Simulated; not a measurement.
# RbScS2, a composed functional: a self-consistent calculation at fixed positions

Program: an electronic-structure code (development build), plane waves with its own PAW datasets. The cell is strained, with displaced atoms. It was generated, and needn't be a real material.

## Input

Lengths are in Å, energies in eV and positions fractional. Keys for the starting density, mixing and convergence are left out.

```yaml
crystal:
  lattice:
    - [2.009929, 3.348742, 0.002579]
    - [-1.9242, 3.299246, -0.034505]
    - [0.044548, -2.252339, 7.685815]
  atoms:
    - { symbol: Rb, position: [0.03062, 0.988142, 0.004003] }
    - { symbol: Sc, position: [0.501692, 0.509968, 0.503534] }
    - { symbol: S, position: [0.225779, 0.258412, 0.677218] }
    - { symbol: S, position: [0.742612, 0.747746, 0.312888] }
kpoints:
  mp_grid: { grid: [3, 3, 1], shift: [0, 0, 0] }
magnetization:
  spin_polarized: false
scf:
  occupations: { method: fermi_dirac }
hamiltonian:
  pseudopotentials: { kind: paw }
  xc: { preset: r2scan0, exx: 0.091 }
basis:
  ecutwfc: 500
```

## Result

The hybrid ran on the mesh above. Its free energy and density were then corrected to a 5×5×3 mesh, by adding the change that an r2SCAN run showed between the two meshes.

- Free energy: -7237.6081 eV per cell, -1809.4020 eV per atom (its zero depends on the PAW datasets)
- Valence electrons: 32
- k-points at the start of the run: 5
- Spin: not polarised

Electrons near each atom are the smooth valence density's integral over a sphere (radii in Å: Rb 1.40, Sc 1.40, S 1.32). The spheres may overlap, only waves up to 11 Å⁻¹ are summed, and the values aren't ionic charges.

| Atom | Electrons |
|---|---|
| Rb 1 | 7.49 |
| Sc 2 | 9.40 |
| S 3 | 5.43 |
| S 4 | 5.41 |

Long-wave Fourier components of the smooth valence density, as its integral over the cell times exp(-iG·r), in electrons:

| h k l | d, Å | Re | Im |
|---|---|---|---|
| 0 0 1 | 7.674 | -6.57 | -0.14 |
| 0 0 2 | 3.837 | 7.71 | -0.90 |
| 1 0 0 | 3.392 | -1.74 | -0.82 |
| 0 1 0 | 3.302 | -2.20 | 0.77 |
| 1 1 -1 | 3.294 | 0.53 | 0.04 |
| 1 0 -1 | 3.271 | 5.44 | -1.10 |
| 0 1 -1 | 3.232 | 5.67 | 0.46 |
| 1 1 0 | 3.184 | 5.02 | -1.50 |
| 1 0 1 | 2.957 | 14.8 | -0.46 |
| 1 1 -2 | 2.890 | 13.3 | -0.39 |
| 0 1 1 | 2.867 | 14.5 | -0.25 |
| 0 1 -2 | 2.735 | 1.35 | 0.28 |
| 1 0 -2 | 2.732 | 1.10 | -0.59 |
| 1 1 1 | 2.682 | -0.28 | 0.26 |

This state isn't known to be the ground state.
